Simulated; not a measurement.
# Tl2Ga2Se4, RPBE: a self-consistent calculation at fixed positions

Program: an electronic-structure code (development build), plane waves with its own PAW datasets. The cell is strained, with displaced atoms. It was generated, and needn't be a real material.

## Input

Lengths are in Å, energies in eV and positions fractional. Keys for the starting density, mixing and convergence are left out.

```yaml
crystal:
  lattice:
    - [0.141778, -0.239471, 6.307283]
    - [4.10843, -3.930501, 3.392865]
    - [4.187593, 4.151442, -3.214941]
  atoms:
    - { symbol: Tl, position: [0.279143, 0.039286, 0.055581] }
    - { symbol: Tl, position: [0.720766, 0.937821, 0.957199] }
    - { symbol: Ga, position: [0.722355, 0.514615, 0.515134] }
    - { symbol: Ga, position: [0.257388, 0.456944, 0.436595] }
    - { symbol: Se, position: [0.699295, 0.494493, 0.87335] }
    - { symbol: Se, position: [0.170974, 0.122233, 0.536226] }
    - { symbol: Se, position: [0.395242, 0.484171, 0.20613] }
    - { symbol: Se, position: [0.83531, 0.832089, 0.455477] }
kpoints:
  mp_grid: { grid: [4, 3, 3], shift: [0.5, 0.5, 0.5] }
magnetization:
  spin_polarized: false
scf:
  occupations: { method: fermi_dirac, width: 0.0792 }
  lower_state_search: "off"
hamiltonian:
  pseudopotentials: { kind: paw }
  xc: rpbe
basis:
  ecutwfc: 420
```

## Result

- Free energy: -52397.5513 eV per cell, -6549.6939 eV per atom (its zero depends on the PAW datasets)
- Energy extrapolated to zero smearing: -52397.5494 eV per cell
- Valence electrons: 116
- k-points at the start of the run: 18
- Spin: not polarised

Electrons near each atom are the smooth valence density's integral over a sphere (radii in Å: Tl 1.40, Ga 1.40, Se 1.40). The spheres may overlap, only waves up to 11 Å⁻¹ are summed, and the values aren't ionic charges.

| Atom | Electrons |
|---|---|
| Tl 1 | 11.23 |
| Tl 2 | 11.27 |
| Ga 3 | 12.20 |
| Ga 4 | 12.04 |
| Se 5 | 14.97 |
| Se 6 | 14.92 |
| Se 7 | 15.35 |
| Se 8 | 14.97 |

Long-wave Fourier components of the smooth valence density, as its integral over the cell times exp(-iG·r), in electrons:

| h k l | d, Å | Re | Im |
|---|---|---|---|
| 0 0 1 | 5.854 | -15.4 | -8.37 |
| 0 1 0 | 5.528 | -13.3 | 0.04 |
| 1 1 0 | 5.125 | -7.02 | -5.77 |
| 1 1 -1 | 5.098 | -16.2 | -0.30 |
| 1 0 -1 | 4.898 | 2.44 | -0.17 |
| 1 0 0 | 4.723 | -7.45 | 4.21 |
| 0 1 1 | 4.140 | 9.69 | 5.67 |
| 0 1 -1 | 3.908 | 6.55 | -5.28 |
| 1 1 1 | 3.227 | 28.6 | -7.07 |
| 1 2 0 | 3.215 | -39.2 | -4.31 |
| 1 0 -2 | 3.212 | 37.5 | 6.26 |
| 1 1 -2 | 3.206 | -10.3 | -6.84 |
| 1 2 -1 | 3.151 | 22.7 | 4.26 |
| 2 1 -1 | 3.144 | 11.2 | -7.13 |

This state isn't known to be the ground state.
